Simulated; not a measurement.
# DyBr2, B3LYP5: a self-consistent calculation at fixed positions

Program: an electronic-structure code (development build), plane waves with its own PAW datasets. The system is an isolated atom, molecule or cluster in a periodic box.

## Input

Lengths are in Å, energies in eV and positions fractional. Keys for the starting density, mixing and convergence are left out.

```yaml
crystal:
  lattice:
    - [9.413418, 0.0, 0.0]
    - [0.0, 9.594254, 0.0]
    - [0.0, 0.0, 12.502107]
  atoms:
    - { symbol: Dy, position: [0.595451883, 0.603076972, 0.510152019], spin: 5 }
    - { symbol: Br, position: [0.404548117, 0.566186124, 0.304603101] }
    - { symbol: Br, position: [0.493882976, 0.396923028, 0.695396899] }
kpoints:
  mp_grid: { grid: [1, 1, 1], shift: [0, 0, 0] }
magnetization:
  spin_polarized: true
scf:
  occupations: { method: fermi_dirac }
hamiltonian:
  pseudopotentials: { kind: paw }
  xc: b3lyp5
basis:
  ecutwfc: 420
```

## Result

- Free energy: -16193.9868 eV per cell, -5397.9956 eV per atom (its zero depends on the PAW datasets)
- Energy extrapolated to zero smearing: -16193.9867 eV per cell
- Valence electrons: 34
- k-points at the start of the run: 1
- Spin: collinear
- Total spin moment of the cell: about 4.0 μB

Electrons near each atom are the smooth valence density's integral over a sphere (radii in Å: Dy 1.40, Br 1.40). The spheres may overlap, only waves up to 11 Å⁻¹ are summed, and the values aren't ionic charges. The spin moments are the program's own, from other spheres that don't overlap.

| Atom | Electrons | Spin moment, μB |
|---|---|---|
| Dy 1 | 17.73 | 4.01 |
| Br 2 | 5.99 | -0.01 |
| Br 3 | 5.99 | -0.01 |

Long-wave Fourier components of the smooth valence density, as its integral over the cell times exp(-iG·r), in electrons:

| h k l | d, Å | Re | Im |
|---|---|---|---|
| 0 0 1 | 12.502 | -23.2 | 1.16 |
| 0 1 0 | 9.594 | -26.2 | 9.50 |
| 1 0 0 | 9.413 | -27.4 | 6.04 |
| 0 1 1 | 7.611 | 23.3 | -10.3 |
| 0 1 -1 | 7.611 | 12.4 | -9.81 |
| 1 0 1 | 7.520 | 14.7 | -10.4 |
| 1 0 -1 | 7.520 | 22.4 | -6.54 |
| 1 1 0 | 6.719 | 16.6 | -11.4 |
| 1 -1 0 | 6.719 | 25.7 | 2.56 |
| 0 0 2 | 6.251 | 7.59 | -2.13 |
| 1 1 1 | 5.919 | -10.5 | 13.5 |
| 1 1 -1 | 5.919 | -7.53 | 15.0 |
| 1 -1 1 | 5.919 | -11.8 | 1.28 |
| 1 -1 -1 | 5.919 | -27.3 | -4.05 |

This state isn't known to be the ground state.
